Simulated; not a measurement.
# Lu2I2B2, PBE: a self-consistent calculation at fixed positions

Program: an electronic-structure code (development build), plane waves with its own PAW datasets. The cell is a known structure type with other elements put in, then strained and with its atoms displaced. It was generated, and needn't be a real material.

## Input

Lengths are in Å, energies in eV and positions fractional. Keys for the starting density, mixing and convergence are left out.

```yaml
crystal:
  lattice:
    - [3.711519, 0.031613, 0.02248]
    - [0.031613, 3.738963, 0.02603]
    - [0.053535, 0.06199, 8.977951]
  atoms:
    - { symbol: Lu, position: [0.747246, 0.747987, 0.385702] }
    - { symbol: Lu, position: [0.223924, 0.25359, 0.615556] }
    - { symbol: I, position: [0.236898, 0.263885, 0.174694] }
    - { symbol: I, position: [0.747374, 0.742188, 0.821145] }
    - { symbol: B, position: [0.731918, 0.243944, 0.504433] }
    - { symbol: B, position: [0.247502, 0.739377, 0.501618] }
kpoints:
  mp_grid: { grid: [5, 5, 2], shift: [0.0, 0.0, 0.0] }
magnetization:
  spin_polarized: false
scf:
  occupations: { method: fermi_dirac }
  lower_state_search: "off"
hamiltonian:
  pseudopotentials: { kind: paw }
  xc: pbe
basis:
  ecutwfc: 420
```

## Result

- Free energy: -44799.0292 eV per cell, -7466.5049 eV per atom (its zero depends on the PAW datasets)
- Energy extrapolated to zero smearing: -44798.9672 eV per cell
- Valence electrons: 90
- k-points at the start of the run: 26
- Spin: not polarised

Electrons near each atom are the smooth valence density's integral over a sphere (radii in Å: Lu 1.40, I 1.40, B 1.15). The spheres may overlap, only waves up to 11 Å⁻¹ are summed, and the values aren't ionic charges.

| Atom | Electrons |
|---|---|
| Lu 1 | 23.61 |
| Lu 2 | 23.68 |
| I 3 | 15.10 |
| I 4 | 15.10 |
| B 5 | 3.16 |
| B 6 | 3.16 |

Long-wave Fourier components of the smooth valence density, as its integral over the cell times exp(-iG·r), in electrons:

| h k l | d, Å | Re | Im |
|---|---|---|---|
| 0 0 1 | 8.977 | -27.1 | 0.43 |
| 0 0 2 | 4.488 | -6.11 | -0.64 |
| 0 1 0 | 3.738 | -2.37 | 0.02 |
| 1 0 0 | 3.711 | 3.42 | 0.27 |
| 0 1 1 | 3.468 | 4.16 | -0.08 |
| 1 0 1 | 3.444 | 2.53 | 0.71 |
| 0 1 -1 | 3.434 | -4.44 | -0.60 |
| 1 0 -1 | 3.415 | -5.60 | -1.72 |
| 0 0 3 | 2.992 | -3.42 | -0.84 |
| 0 1 2 | 2.892 | -48.3 | 0.33 |
| 1 0 2 | 2.877 | -48.7 | -3.91 |
| 0 1 -2 | 2.853 | 49.2 | -0.63 |
| 1 0 -2 | 2.844 | 47.9 | 3.60 |
| 1 1 0 | 2.656 | -47.3 | -3.00 |

This state isn't known to be the ground state.
